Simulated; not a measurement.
# Eu4Sb4Mn4, PBE: a self-consistent calculation at fixed positions

Program: an electronic-structure code (development build), plane waves with its own PAW datasets. The cell is a known structure type with other elements put in, then strained and with its atoms displaced. It was generated, and needn't be a real material.

## Input

Lengths are in Å, energies in eV and positions fractional. Keys for the starting density, mixing and convergence are left out.

```yaml
crystal:
  lattice:
    - [7.448418, 0.035814, 0.124985]
    - [0.021327, 4.736434, -0.131506]
    - [0.136092, -0.240465, 8.003385]
  atoms:
    - { symbol: Eu, position: [0.01651, 0.233129, 0.687906] }
    - { symbol: Eu, position: [0.483985, 0.754704, 0.195312] }
    - { symbol: Eu, position: [0.518294, 0.23833, 0.803055] }
    - { symbol: Eu, position: [0.975033, 0.747607, 0.300823] }
    - { symbol: Sb, position: [0.26544, 0.245702, 0.386465] }
    - { symbol: Sb, position: [0.243495, 0.751326, 0.884706] }
    - { symbol: Sb, position: [0.762736, 0.233413, 0.0973] }
    - { symbol: Sb, position: [0.73685, 0.746168, 0.605884] }
    - { symbol: Mn, position: [0.151996, 0.244803, 0.054112] }
    - { symbol: Mn, position: [0.365482, 0.727328, 0.563484] }
    - { symbol: Mn, position: [0.649904, 0.213773, 0.440009] }
    - { symbol: Mn, position: [0.856534, 0.759526, 0.941123] }
kpoints:
  mp_grid: { grid: [3, 4, 3], shift: [0.5, 0.0, 0.5] }
magnetization:
  spin_polarized: false
scf:
  occupations: { method: fermi_dirac }
  lower_state_search: "off"
hamiltonian:
  pseudopotentials: { kind: paw }
  xc: pbe
basis:
  ecutwfc: 420
```

## Result

- Free energy: -76574.5204 eV per cell, -6381.2100 eV per atom (its zero depends on the PAW datasets)
- Energy extrapolated to zero smearing: -76572.7429 eV per cell
- Valence electrons: 188
- k-points at the start of the run: 19
- Spin: not polarised

Electrons near each atom are the smooth valence density's integral over a sphere (radii in Å: Eu 1.40, Sb 1.40, Mn 1.40). The spheres may overlap, only waves up to 11 Å⁻¹ are summed, and the values aren't ionic charges.

| Atom | Electrons |
|---|---|
| Eu 1 | 14.77 |
| Eu 2 | 14.78 |
| Eu 3 | 14.79 |
| Eu 4 | 14.77 |
| Sb 5 | 13.22 |
| Sb 6 | 13.23 |
| Sb 7 | 13.24 |
| Sb 8 | 13.25 |
| Mn 9 | 14.21 |
| Mn 10 | 14.25 |
| Mn 11 | 14.22 |
| Mn 12 | 14.26 |

Long-wave Fourier components of the smooth valence density, as its integral over the cell times exp(-iG·r), in electrons:

| h k l | d, Å | Re | Im |
|---|---|---|---|
| 0 0 1 | 7.990 | 0.22 | 1.07 |
| 1 0 0 | 7.445 | -1.66 | 1.40 |
| 1 0 1 | 5.542 | 15.2 | -1.47 |
| 1 0 -1 | 5.356 | 13.9 | -0.48 |
| 0 1 0 | 4.730 | 6.20 | 0.34 |
| 0 1 -1 | 4.178 | 0.76 | 0.29 |
| 1 1 0 | 4.012 | -1.27 | 3.34 |
| 0 0 2 | 3.995 | 8.11 | -0.54 |
| 1 -1 0 | 3.973 | 1.56 | 4.97 |
| 0 1 1 | 3.971 | 1.15 | -1.02 |
| 2 0 0 | 3.723 | -8.57 | 2.83 |
| 1 -1 1 | 3.656 | 0.34 | -3.12 |
| 1 1 -1 | 3.631 | -1.24 | -3.97 |
| 1 0 2 | 3.571 | 12.3 | 2.52 |

This state isn't known to be the ground state.
